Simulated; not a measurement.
# CuO6TeBa2, PBEsol: a self-consistent calculation at fixed positions

Program: an electronic-structure code (development build), plane waves with its own PAW datasets. The cell is strained, with displaced atoms. It was generated, and needn't be a real material.

## Input

Lengths are in Å, energies in eV and positions fractional. Keys for the starting density, mixing and convergence are left out.

```yaml
crystal:
  lattice:
    - [0.142025, 5.460277, -0.083454]
    - [5.361505, 0.142025, 0.178909]
    - [2.613468, 2.865661, -4.35327]
  atoms:
    - { symbol: Cu, position: [0.982079, 0.012406, 0.012144] }
    - { symbol: O, position: [0.247138, 0.290838, 0.98001] }
    - { symbol: O, position: [0.245254, 0.768118, 0.008725] }
    - { symbol: O, position: [0.76298, 0.736371, 0.975501] }
    - { symbol: O, position: [0.734503, 0.251233, 0.02367] }
    - { symbol: Te, position: [0.475254, 0.510661, 0.022529] }
    - { symbol: O, position: [0.241484, 0.269744, 0.467733] }
    - { symbol: O, position: [0.706854, 0.691098, 0.55451] }
    - { symbol: Ba, position: [0.768058, 0.247173, 0.509218] }
    - { symbol: Ba, position: [0.230952, 0.718241, 0.560224] }
kpoints:
  mp_grid: { grid: [4, 4, 4], shift: [0.5, 0.5, 0.0] }
magnetization:
  spin_polarized: false
scf:
  occupations: { method: fermi_dirac, width: 0.0138 }
  lower_state_search: "off"
hamiltonian:
  pseudopotentials: { kind: paw }
  xc: pbesol
basis:
  ecutwfc: 420
```

## Result

- Free energy: -28582.1564 eV per cell, -2858.2156 eV per atom (its zero depends on the PAW datasets)
- Energy extrapolated to zero smearing: -28582.1546 eV per cell
- Valence electrons: 91
- k-points at the start of the run: 32
- Spin: not polarised

Electrons near each atom are the smooth valence density's integral over a sphere (radii in Å: Cu 1.40, O 0.95, Te 1.40, Ba 1.40). The spheres may overlap, only waves up to 11 Å⁻¹ are summed, and the values aren't ionic charges.

| Atom | Electrons |
|---|---|
| Cu 1 | 19.13 |
| O 2 | 5.74 |
| O 3 | 5.82 |
| O 4 | 5.76 |
| O 5 | 5.77 |
| Te 6 | 15.51 |
| O 7 | 5.70 |
| O 8 | 5.66 |
| Ba 9 | 7.49 |
| Ba 10 | 7.49 |

Long-wave Fourier components of the smooth valence density, as its integral over the cell times exp(-iG·r), in electrons:

| h k l | d, Å | Re | Im |
|---|---|---|---|
| 0 1 0 | 4.708 | -0.55 | -0.82 |
| 1 0 1 | 4.702 | 3.80 | 0.16 |
| 1 0 0 | 4.566 | 5.03 | -0.19 |
| 0 1 1 | 4.439 | 1.70 | -0.23 |
| 0 0 1 | 4.392 | 27.6 | 0.72 |
| 1 1 1 | 3.925 | 26.7 | 0.80 |
| 1 -1 0 | 3.719 | 25.9 | 6.02 |
| 1 1 0 | 2.964 | 21.9 | 0.76 |
| 1 -1 1 | 2.938 | 20.9 | 1.99 |
| 1 1 2 | 2.891 | 20.3 | -9.82 |
| 1 -1 -1 | 2.748 | 18.5 | 3.79 |
| 2 0 1 | 2.726 | 18.8 | 3.57 |
| 0 2 1 | 2.674 | 18.9 | -1.92 |
| 0 1 -1 | 2.643 | 10.2 | 0.92 |

This state isn't known to be the ground state.
